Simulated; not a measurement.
# Au8In8Ca8, r2SCAN: a self-consistent calculation at fixed positions

Program: an electronic-structure code (development build), plane waves with its own PAW datasets. The cell is disordered. It was generated, and needn't be a real material.

## Input

Lengths are in Å, energies in eV and positions fractional. Keys for the starting density, mixing and convergence are left out.

```yaml
crystal:
  lattice:
    - [8.363235, 1.127633, -1.223458]
    - [0.576331, 9.218656, -0.096918]
    - [0.279969, -1.180889, 7.775992]
  atoms:
    - { symbol: Au, position: [0.326181, 0.928594, 0.388113] }
    - { symbol: Au, position: [0.33318, 0.196916, 0.595382] }
    - { symbol: Au, position: [0.580877, 0.055932, 0.345669] }
    - { symbol: Au, position: [0.877394, 0.678986, 0.839709] }
    - { symbol: Au, position: [0.795415, 0.237092, 0.326035] }
    - { symbol: Au, position: [0.029058, 0.131388, 0.56776] }
    - { symbol: Au, position: [0.620302, 0.499145, 0.133593] }
    - { symbol: Au, position: [0.137828, 0.481422, 0.605534] }
    - { symbol: In, position: [0.608971, 0.538796, 0.787527] }
    - { symbol: In, position: [0.203073, 0.699831, 0.900778] }
    - { symbol: In, position: [0.805884, 0.51692, 0.517579] }
    - { symbol: In, position: [0.289655, 0.390089, 0.916235] }
    - { symbol: In, position: [0.114885, 0.816942, 0.555613] }
    - { symbol: In, position: [0.665063, 0.227825, 0.671853] }
    - { symbol: In, position: [0.563686, 0.20324, 0.048516] }
    - { symbol: In, position: [0.254066, 0.651425, 0.2502] }
    - { symbol: Ca, position: [0.118559, 0.283421, 0.26238] }
    - { symbol: Ca, position: [0.461014, 0.386593, 0.390871] }
    - { symbol: Ca, position: [0.879102, 0.002874, 0.967067] }
    - { symbol: Ca, position: [0.571522, 0.932041, 0.698142] }
    - { symbol: Ca, position: [0.894294, 0.746605, 0.230272] }
    - { symbol: Ca, position: [0.940965, 0.35352, 0.88604] }
    - { symbol: Ca, position: [0.232855, 0.023484, 0.873266] }
    - { symbol: Ca, position: [0.530047, 0.812237, 0.054247] }
kpoints:
  mp_grid: { grid: [2, 2, 3], shift: [0.5, 0.5, 0.0] }
magnetization:
  spin_polarized: false
scf:
  occupations: { method: fermi_dirac }
  lower_state_search: "off"
hamiltonian:
  pseudopotentials: { kind: paw }
  xc: r2scan
basis:
  ecutwfc: 500
```

## Result

- Free energy: -164781.9105 eV per cell, -6865.9129 eV per atom (its zero depends on the PAW datasets)
- Energy extrapolated to zero smearing: -164781.7199 eV per cell
- Valence electrons: 336
- k-points at the start of the run: 6
- Spin: not polarised

Electrons near each atom are the smooth valence density's integral over a sphere (radii in Å: Au 1.40, In 1.40, Ca 1.40). The spheres may overlap, only waves up to 11 Å⁻¹ are summed, and the values aren't ionic charges.

| Atom | Electrons |
|---|---|
| Au 1 | 17.90 |
| Au 2 | 17.97 |
| Au 3 | 17.92 |
| Au 4 | 17.94 |
| Au 5 | 17.96 |
| Au 6 | 17.88 |
| Au 7 | 17.85 |
| Au 8 | 17.89 |
| In 9 | 11.59 |
| In 10 | 11.58 |
| In 11 | 11.49 |
| In 12 | 11.55 |
| In 13 | 11.51 |
| In 14 | 11.58 |
| In 15 | 11.59 |
| In 16 | 11.55 |
| Ca 17 | 8.43 |
| Ca 18 | 8.55 |
| Ca 19 | 8.46 |
| Ca 20 | 8.47 |
| Ca 21 | 8.41 |
| Ca 22 | 8.50 |
| Ca 23 | 8.52 |
| Ca 24 | 8.50 |

Long-wave Fourier components of the smooth valence density, as its integral over the cell times exp(-iG·r), in electrons:

| h k l | d, Å | Re | Im |
|---|---|---|---|
| 0 1 0 | 8.975 | -9.32 | -29.4 |
| 1 0 0 | 8.323 | -7.98 | -3.44 |
| 0 0 1 | 7.733 | -28.7 | 9.18 |
| 1 1 0 | 6.730 | 0.65 | 4.83 |
| 0 1 -1 | 6.301 | -21.7 | 46.5 |
| 1 0 -1 | 5.968 | -26.6 | -6.93 |
| 1 -1 0 | 5.623 | -26.4 | -29.0 |
| 1 1 -1 | 5.610 | 13.2 | 39.2 |
| 0 1 1 | 5.498 | -29.8 | 18.7 |
| 1 0 1 | 5.404 | -0.01 | 51.5 |
| 1 1 1 | 4.671 | 5.36 | -15.4 |
| 1 -1 1 | 4.589 | 33.0 | 30.2 |
| 1 -1 -1 | 4.508 | 13.3 | -17.9 |
| 0 2 0 | 4.487 | -3.00 | -21.2 |

This state isn't known to be the ground state.
